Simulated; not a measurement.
# TlBiSe2, PBE0: a self-consistent calculation at fixed positions

Program: an electronic-structure code (development build), plane waves with its own PAW datasets. The cell is a known structure type with other elements put in, at an estimated volume. It was generated, and needn't be a real material.

## Input

Lengths are in Å, energies in eV and positions fractional. Keys for the starting density, mixing and convergence are left out.

```yaml
crystal:
  lattice:
    - [2.11963, 3.671302, 0.0]
    - [-2.11963, 3.671302, 0.0]
    - [0.0, -2.447535, 7.530773]
  atoms:
    - { symbol: Tl, position: [0.5, 0.5, 0.5] }
    - { symbol: Bi, position: [0.0, 0.0, 0.0] }
    - { symbol: Se, position: [0.2624, 0.2624, 0.7872] }
    - { symbol: Se, position: [0.7376, 0.7376, 0.2128] }
kpoints:
  mp_grid: { grid: [3, 3, 2], shift: [0, 0, 0] }
magnetization:
  spin_polarized: false
scf:
  occupations: { method: fermi_dirac }
hamiltonian:
  pseudopotentials: { kind: paw }
  xc: pbe0
basis:
  ecutwfc: 420
```

## Result

The hybrid ran on the mesh above. Its free energy and density were then corrected to a 5×5×3 mesh, by adding the change that a PBE run showed between the two meshes.

- Free energy: -34784.4992 eV per cell, -8696.1248 eV per atom (its zero depends on the PAW datasets)
- Valence electrons: 60
- k-points at the start of the run: 8
- Spin: not polarised

Electrons near each atom are the smooth valence density's integral over a sphere (radii in Å: Tl 1.40, Bi 1.40, Se 1.40). The spheres may overlap, only waves up to 11 Å⁻¹ are summed, and the values aren't ionic charges.

| Atom | Electrons |
|---|---|
| Tl 1 | 11.16 |
| Bi 2 | 12.58 |
| Se 3 | 15.00 |
| Se 4 | 15.00 |

Long-wave Fourier components of the smooth valence density, as its integral over the cell times exp(-iG·r), in electrons:

| h k l | d, Å | Re | Im |
|---|---|---|---|
| 0 0 1 | 7.531 | 8.62 | 0.00 |
| 0 0 2 | 3.765 | -4.09 | 0.00 |
| 1 1 -1 | 3.624 | -0.85 | 0.00 |
| 0 1 0 | 3.624 | -0.85 | 0.00 |
| 1 0 0 | 3.624 | -0.85 | 0.00 |
| 1 1 0 | 3.491 | -6.58 | 0.00 |
| 0 1 -1 | 3.491 | -6.57 | 0.00 |
| 1 0 -1 | 3.491 | -6.57 | 0.00 |
| 0 1 1 | 3.078 | 36.3 | 0.00 |
| 1 0 1 | 3.078 | 36.3 | 0.00 |
| 1 1 -2 | 3.078 | 36.3 | 0.00 |
| 0 1 -2 | 2.849 | -7.13 | 0.00 |
| 1 0 -2 | 2.849 | -7.13 | 0.00 |
| 1 1 1 | 2.849 | -7.13 | 0.00 |

This state isn't known to be the ground state.
